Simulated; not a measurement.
# Pt2Sn2Hf2, a composed functional: a self-consistent calculation at fixed positions

Program: an electronic-structure code (development build), plane waves with its own PAW datasets. The cell is strained, with displaced atoms. It was generated, and needn't be a real material.

## Input

Lengths are in Å, energies in eV and positions fractional. Keys for the starting density, mixing and convergence are left out.

```yaml
crystal:
  lattice:
    - [-3.11074, 0.042595, 3.008194]
    - [3.312818, -0.135247, 3.210272]
    - [-0.177842, 6.380953, -0.092652]
  atoms:
    - { symbol: Pt, position: [0.018104, 0.988784, 0.496784] }
    - { symbol: Pt, position: [0.486546, 0.492559, 0.00089] }
    - { symbol: Sn, position: [0.00952, 0.987411, 0.00453] }
    - { symbol: Sn, position: [0.494485, 0.490917, 0.503233] }
    - { symbol: Hf, position: [0.964719, 0.504981, 0.225189] }
    - { symbol: Hf, position: [0.478232, 0.995035, 0.745284] }
kpoints:
  mp_grid: { grid: [4, 4, 3], shift: [0.5, 0.5, 0.5] }
magnetization:
  spin_polarized: false
scf:
  occupations: { method: cold, width: 0.0198 }
  lower_state_search: "off"
hamiltonian:
  pseudopotentials: { kind: paw }
  xc: { exchange: r2scan, correlation: pbe }
basis:
  ecutwfc: 500
```

## Result

- Free energy: -68608.8795 eV per cell, -11434.8133 eV per atom (its zero depends on the PAW datasets)
- Energy extrapolated to zero smearing: -68608.8795 eV per cell
- Valence electrons: 116
- k-points at the start of the run: 24
- Spin: not polarised

Electrons near each atom are the smooth valence density's integral over a sphere (radii in Å: Pt 1.40, Sn 1.40, Hf 1.40). The spheres may overlap, only waves up to 11 Å⁻¹ are summed, and the values aren't ionic charges.

| Atom | Electrons |
|---|---|
| Pt 1 | 17.06 |
| Pt 2 | 17.15 |
| Sn 3 | 12.57 |
| Sn 4 | 12.47 |
| Hf 5 | 24.27 |
| Hf 6 | 24.23 |

Long-wave Fourier components of the smooth valence density, as the integral over the cell of the density times exp(-iG·r), in electrons:

| h k l | d, Å | Re | Im |
|---|---|---|---|
| 0 0 1 | 6.372 | 2.93 | -0.24 |
| 0 1 0 | 4.605 | -0.03 | 1.92 |
| 1 0 0 | 4.324 | -0.36 | -2.01 |
| 0 1 -1 | 3.841 | -10.4 | -39.1 |
| 0 1 1 | 3.632 | -10.0 | 37.7 |
| 1 0 1 | 3.608 | 4.02 | -37.4 |
| 1 0 -1 | 3.549 | -9.55 | 38.8 |
| 1 -1 0 | 3.203 | 4.40 | -9.60 |
| 0 0 2 | 3.186 | 4.85 | -7.17 |
| 1 1 0 | 3.104 | 4.15 | -4.47 |
| 1 -1 1 | 2.926 | -4.43 | -0.16 |
| 1 1 -1 | 2.820 | -1.78 | 1.41 |
| 1 -1 -1 | 2.802 | 0.51 | 1.71 |
| 1 1 1 | 2.761 | -2.37 | 0.25 |

This state isn't known to be the ground state.
